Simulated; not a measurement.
# Gd2S4Rb2, PBE +U: a self-consistent calculation at fixed positions

Program: an electronic-structure code (development build), plane waves with its own PAW datasets. The cell is a known structure type with other elements put in, at an estimated volume. It was generated, and needn't be a real material.

## Input

Lengths are in Å, energies in eV and positions fractional. Keys for the starting density, mixing and convergence are left out.

```yaml
crystal:
  lattice:
    - [4.13204356, 0.0, 0.0]
    - [-4.13204356, 7.15691186, 0.0]
    - [0.0, -2.38563391, 7.80086903]
  symmetry: { detect: false, time_reversal: true }
  atoms:
    - { symbol: Gd, position: [0.5, 0.0, 0.5], spin: 7.0 }
    - { symbol: Gd, position: [0.5, 0.5, 0.5], spin: 7.0 }
    - { symbol: S, position: [0.2311, 0.2311, 0.6933] }
    - { symbol: S, position: [0.2311, 0.7311, 0.6933] }
    - { symbol: S, position: [0.7689, 0.2689, 0.3067] }
    - { symbol: S, position: [0.7689, 0.7689, 0.3067] }
    - { symbol: Rb, position: [0.0, 0.0, 0.0] }
    - { symbol: Rb, position: [0.0, 0.5, 0.0] }
kpoints:
  mp_grid: { grid: [5, 3, 3], shift: [0.5, 0.0, 0.5] }
magnetization:
  spin_polarized: true
scf:
  occupations: { method: fermi_dirac }
  lower_state_search: standard
hamiltonian:
  pseudopotentials: { kind: paw }
  xc: pbe
  hubbard:
    projectors: all-electron-ortho-atomic
    sites:
      - { species: Gd, l: f, u_eff: 5.06 }
      - { species: S, l: p, u_eff: 0.0 }
    v: [{ species: [Gd, S], l: [f, p], v: 1.47, r_cut: 3.387 }]
basis:
  ecutwfc: 420
```

## Result

- Free energy: -28822.0343 eV per cell, -3602.7543 eV per atom (its zero depends on the PAW datasets)
- Energy extrapolated to zero smearing: -28822.0343 eV per cell
- Valence electrons: 78
- k-points at the start of the run: 23
- Spin: collinear
- Total spin moment of the cell: about 0.0 μB

Electrons near each atom are the smooth valence density's integral over a sphere (radii in Å: Gd 1.40, S 1.32, Rb 1.40). The spheres may overlap, only waves up to 11 Å⁻¹ are summed, and the values aren't ionic charges. The spin moments are the program's own, from other spheres that don't overlap.

| Atom | Electrons | Spin moment, μB |
|---|---|---|
| Gd 1 | 15.60 | 6.96 |
| Gd 2 | 15.60 | -6.96 |
| S 3 | 5.36 | -0.01 |
| S 4 | 5.36 | 0.01 |
| S 5 | 5.36 | 0.01 |
| S 6 | 5.36 | -0.01 |
| Rb 7 | 7.47 | 0.00 |
| Rb 8 | 7.47 | 0.00 |

Long-wave Fourier components of the smooth valence density, as its integral over the cell times exp(-iG·r), in electrons:

| h k l | d, Å | Re | Im |
|---|---|---|---|
| 0 0 1 | 7.801 | -24.5 | 0.00 |
| 0 0 2 | 3.900 | 24.2 | 0.00 |
| 0 2 -1 | 3.537 | -11.7 | 0.00 |
| 1 0 0 | 3.537 | -11.7 | 0.00 |
| 1 -2 0 | 3.537 | -11.7 | 0.00 |
| 0 2 0 | 3.422 | 19.8 | 0.00 |
| 1 0 -1 | 3.422 | 19.8 | 0.00 |
| 1 -2 1 | 3.422 | 19.8 | 0.00 |
| 1 0 1 | 3.053 | 39.5 | 0.00 |
| 1 -2 -1 | 3.053 | 39.5 | 0.00 |
| 0 2 -2 | 3.053 | 39.5 | 0.00 |
| 0 2 1 | 2.843 | -6.61 | 0.00 |
| 1 0 -2 | 2.843 | -6.61 | 0.00 |
| 1 -2 2 | 2.843 | -6.61 | 0.00 |

This state isn't known to be the ground state.
